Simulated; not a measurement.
# ScAu, r2SCAN: a self-consistent calculation at fixed positions

Program: an electronic-structure code (development build), plane waves with its own PAW datasets. The cell matches entry 1510291 of the Crystallography Open Database, at 1.043 times its volume per atom.

## Input

Lengths are in Å, energies in eV and positions fractional. Keys for the starting density, mixing and convergence are left out.

```yaml
crystal:
  lattice:
    - [3.417167, 0.0, 0.0]
    - [0.0, 3.417167, 0.0]
    - [0.0, 0.0, 3.417167]
  atoms:
    - { symbol: Sc, position: [0.5, 0.5, 0.5] }
    - { symbol: Au, position: [0.0, 0.0, 0.0] }
kpoints:
  mp_grid: { grid: [5, 5, 5], shift: [0.0, 0.0, 0.0] }
magnetization:
  spin_polarized: false
scf:
  occupations: { method: fermi_dirac }
  lower_state_search: "off"
hamiltonian:
  pseudopotentials: { kind: paw }
  xc: r2scan
basis:
  ecutwfc: 500
```

## Result

- Free energy: -15305.8583 eV per cell, -7652.9291 eV per atom (its zero depends on the PAW datasets)
- Energy extrapolated to zero smearing: -15305.8380 eV per cell
- Valence electrons: 30
- k-points at the start of the run: 10
- Spin: not polarised

Electrons near each atom are the smooth valence density's integral over a sphere (radii in Å: Sc 1.40, Au 1.40). The spheres may overlap, only waves up to 11 Å⁻¹ are summed, and the values aren't ionic charges.

| Atom | Electrons |
|---|---|
| Sc 1 | 9.41 |
| Au 2 | 17.95 |

Long-wave Fourier components of the smooth valence density, as its integral over the cell times exp(-iG·r), in electrons:

| h k l | d, Å | Re | Im |
|---|---|---|---|
| 0 0 1 | 3.417 | 6.12 | 0.00 |
| 0 1 0 | 3.417 | 6.12 | 0.00 |
| 1 0 0 | 3.417 | 6.12 | 0.00 |
| 0 1 1 | 2.416 | 14.3 | 0.00 |
| 0 1 -1 | 2.416 | 14.3 | 0.00 |
| 1 0 1 | 2.416 | 14.3 | 0.00 |
| 1 0 -1 | 2.416 | 14.3 | 0.00 |
| 1 1 0 | 2.416 | 14.3 | 0.00 |
| 1 -1 0 | 2.416 | 14.3 | 0.00 |
| 1 1 1 | 1.973 | 2.75 | 0.00 |
| 1 1 -1 | 1.973 | 2.75 | 0.00 |
| 1 -1 1 | 1.973 | 2.75 | 0.00 |
| 1 -1 -1 | 1.973 | 2.75 | 0.00 |
| 0 0 2 | 1.709 | 8.30 | 0.00 |

This state isn't known to be the ground state.
